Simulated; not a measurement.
# F2, r2SCAN: a self-consistent calculation at fixed positions

Program: an electronic-structure code (development build), plane waves with its own PAW datasets. The system is an isolated atom, molecule or cluster in a periodic box.

## Input

Lengths are in Å, energies in eV and positions fractional. Keys for the starting density, mixing and convergence are left out.

```yaml
crystal:
  lattice:
    - [12.078244, 0.0, 0.0]
    - [0.0, 11.775418, 0.0]
    - [0.0, 0.0, 12.277995]
  atoms:
    - { symbol: F, position: [0.763332, 0.901664, 0.3257] }
    - { symbol: F, position: [0.792418, 0.951166, 0.435431] }
kpoints:
  mp_grid: { grid: [1, 1, 1], shift: [0.0, 0.0, 0.0] }
magnetization:
  spin_polarized: false
scf:
  occupations: { method: fermi_dirac }
  lower_state_search: "off"
hamiltonian:
  pseudopotentials: { kind: paw }
  xc: r2scan
basis:
  ecutwfc: 500
```

## Result

- Free energy: -1613.5136 eV per cell, -806.7568 eV per atom (its zero depends on the PAW datasets)
- Energy extrapolated to zero smearing: -1613.5136 eV per cell
- Valence electrons: 14
- k-points at the start of the run: 1
- Spin: not polarised

Electrons near each atom are the smooth valence density's integral over a sphere (radii in Å: F 0.96). The spheres may overlap, only waves up to 11 Å⁻¹ are summed, and the values aren't ionic charges.

| Atom | Electrons |
|---|---|
| F 1 | 6.49 |
| F 2 | 6.49 |

Long-wave Fourier components of the smooth valence density, as its integral over the cell times exp(-iG·r), in electrons:

| h k l | d, Å | Re | Im |
|---|---|---|---|
| 0 0 1 | 12.278 | -9.47 | -8.83 |
| 1 0 0 | 12.078 | 2.38 | 13.5 |
| 0 1 0 | 11.775 | 12.1 | 6.05 |
| 1 0 1 | 8.610 | 6.66 | -10.3 |
| 1 0 -1 | 8.610 | -10.4 | -7.85 |
| 0 1 1 | 8.499 | -4.15 | -11.1 |
| 0 1 -1 | 8.499 | -12.7 | 3.76 |
| 1 1 0 | 8.431 | -3.70 | 12.5 |
| 1 -1 0 | 8.431 | 7.99 | 10.8 |
| 1 1 1 | 6.950 | 9.49 | -5.60 |
| 1 1 -1 | 6.950 | -5.87 | -11.8 |
| 1 -1 1 | 6.950 | 1.43 | -12.6 |
| 1 -1 -1 | 6.950 | -11.9 | -2.21 |
| 0 0 2 | 6.139 | 0.71 | 10.1 |

This state isn't known to be the ground state.
